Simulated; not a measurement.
# Br7Sb4Zn3, LDA: a self-consistent calculation at fixed positions

Program: an electronic-structure code (development build), plane waves with its own PAW datasets. The cell is a known structure type with other elements put in, at an estimated volume. It was generated, and needn't be a real material.

## Input

Lengths are in Å, energies in eV and positions fractional. Keys for the starting density, mixing and convergence are left out.

```yaml
crystal:
  lattice:
    - [7.052277, 4.07163, 2.140171]
    - [-7.052277, 4.07163, 2.140171]
    - [0.0, -8.143273, 2.140171]
  atoms:
    - { symbol: Br, position: [0.54, 0.54, 0.54] }
    - { symbol: Sb, position: [0.467, 0.648, 0.879] }
    - { symbol: Sb, position: [0.879, 0.467, 0.648] }
    - { symbol: Sb, position: [0.648, 0.879, 0.467] }
    - { symbol: Sb, position: [0.056, 0.056, 0.056] }
    - { symbol: Br, position: [0.851, 0.592, 0.028] }
    - { symbol: Br, position: [0.028, 0.851, 0.592] }
    - { symbol: Br, position: [0.592, 0.028, 0.851] }
    - { symbol: Zn, position: [0.539, 0.371, 0.097] }
    - { symbol: Zn, position: [0.097, 0.539, 0.371] }
    - { symbol: Zn, position: [0.371, 0.097, 0.539] }
    - { symbol: Br, position: [0.136, 0.383, 0.974] }
    - { symbol: Br, position: [0.974, 0.136, 0.383] }
    - { symbol: Br, position: [0.383, 0.974, 0.136] }
kpoints:
  mp_grid: { grid: [3, 3, 3], shift: [0.0, 0.0, 0.0] }
magnetization:
  spin_polarized: false
scf:
  occupations: { method: fermi_dirac }
  lower_state_search: "off"
hamiltonian:
  pseudopotentials: { kind: paw }
  xc: lda
basis:
  ecutwfc: 420
```

## Result

- Free energy: -53936.0955 eV per cell, -3852.5782 eV per atom (its zero depends on the PAW datasets)
- Energy extrapolated to zero smearing: -53935.9310 eV per cell
- Valence electrons: 145
- k-points at the start of the run: 6
- Spin: not polarised

Electrons near each atom are the smooth valence density's integral over a sphere (radii in Å: Br 1.40, Sb 1.40, Zn 1.40). The spheres may overlap, only waves up to 11 Å⁻¹ are summed, and the values aren't ionic charges.

| Atom | Electrons |
|---|---|
| Br 1 | 6.00 |
| Sb 2 | 12.76 |
| Sb 3 | 12.76 |
| Sb 4 | 12.76 |
| Sb 5 | 12.80 |
| Br 6 | 5.98 |
| Br 7 | 5.98 |
| Br 8 | 5.98 |
| Zn 9 | 10.85 |
| Zn 10 | 10.85 |
| Zn 11 | 10.85 |
| Br 12 | 5.97 |
| Br 13 | 5.97 |
| Br 14 | 5.97 |

Long-wave Fourier components of the smooth valence density, as its integral over the cell times exp(-iG·r), in electrons:

| h k l | d, Å | Re | Im |
|---|---|---|---|
| 0 1 -1 | 7.052 | 3.52 | 0.42 |
| 1 0 -1 | 7.052 | 3.52 | -0.42 |
| 1 -1 0 | 7.052 | 3.52 | 0.42 |
| 0 0 1 | 5.683 | -4.13 | 1.41 |
| 0 1 0 | 5.683 | -4.13 | 1.41 |
| 1 0 0 | 5.683 | -4.13 | 1.41 |
| 1 1 -1 | 4.425 | 17.0 | -4.86 |
| 1 -1 1 | 4.425 | 17.0 | -4.86 |
| 1 -1 -1 | 4.425 | 17.0 | 4.86 |
| 1 1 -2 | 4.072 | 4.09 | 2.93 |
| 1 -2 1 | 4.072 | 4.09 | 2.93 |
| 2 -1 -1 | 4.072 | 4.09 | -2.93 |
| 0 2 -1 | 3.748 | -9.57 | -3.10 |
| 2 0 -1 | 3.748 | 29.3 | -3.07 |

This state isn't known to be the ground state.
